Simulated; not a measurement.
# Si2Te3, PBE: a self-consistent calculation at fixed positions

Program: an electronic-structure code (development build), plane waves with its own PAW datasets. The cell is a crystal's, with a point defect. It was generated, and needn't be a real material.

## Input

Lengths are in Å, energies in eV and positions fractional. Keys for the starting density, mixing and convergence are left out.

```yaml
crystal:
  lattice:
    - [6.501532, 3.770316, 0.032417]
    - [-2.058207, 3.581574, -0.122668]
    - [4.401437, -0.057506, 6.714339]
  atoms:
    - { symbol: Si, position: [0.990598, 0.071863, 0.018175] }
    - { symbol: Si, position: [0.468854, 0.493692, 0.014678] }
    - { symbol: Te, position: [0.03419, 0.660735, 0.290465] }
    - { symbol: Te, position: [0.485105, 0.830715, 0.716667] }
    - { symbol: Te, position: [0.979142, 0.294207, 0.680678] }
kpoints:
  mp_grid: { grid: [3, 5, 3], shift: [0.5, 0.5, 0.0] }
magnetization:
  spin_polarized: false
scf:
  occupations: { method: cold, width: 0.0858 }
  lower_state_search: "off"
hamiltonian:
  pseudopotentials: { kind: paw }
  xc: pbe
basis:
  ecutwfc: 420
```

## Result

- Free energy: -22208.1099 eV per cell, -4441.6220 eV per atom (its zero depends on the PAW datasets)
- Energy extrapolated to zero smearing: -22208.1099 eV per cell
- Valence electrons: 56
- k-points at the start of the run: 23
- Spin: not polarised

Electrons near each atom are the smooth valence density's integral over a sphere (radii in Å: Si 1.40, Te 1.40). The spheres may overlap, only waves up to 11 Å⁻¹ are summed, and the values aren't ionic charges.

| Atom | Electrons |
|---|---|
| Si 1 | 2.62 |
| Si 2 | 2.66 |
| Te 3 | 13.94 |
| Te 4 | 13.89 |
| Te 5 | 13.86 |

Long-wave Fourier components of the smooth valence density, as the integral over the cell of the density times exp(-iG·r), in electrons:

| h k l | d, Å | Re | Im |
|---|---|---|---|
| 0 0 1 | 6.628 | -6.44 | 12.4 |
| 1 0 1 | 6.563 | -9.67 | -14.5 |
| 1 0 0 | 6.513 | 13.6 | -2.88 |
| 0 1 -1 | 4.006 | -8.05 | -9.23 |
| 0 1 0 | 3.875 | -3.82 | 7.76 |
| 1 0 2 | 3.824 | -4.75 | 3.09 |
| 1 0 -1 | 3.794 | -2.46 | 11.5 |
| 2 0 1 | 3.758 | -15.2 | 10.5 |
| 1 1 0 | 3.623 | -6.71 | -10.7 |
| 1 -1 1 | 3.610 | -17.2 | -5.98 |
| 0 0 2 | 3.314 | -22.3 | -7.38 |
| 2 0 2 | 3.281 | -16.1 | -6.57 |
| 2 0 0 | 3.256 | 30.7 | 0.87 |
| 1 -1 2 | 3.247 | 29.8 | -5.02 |

This state isn't known to be the ground state.
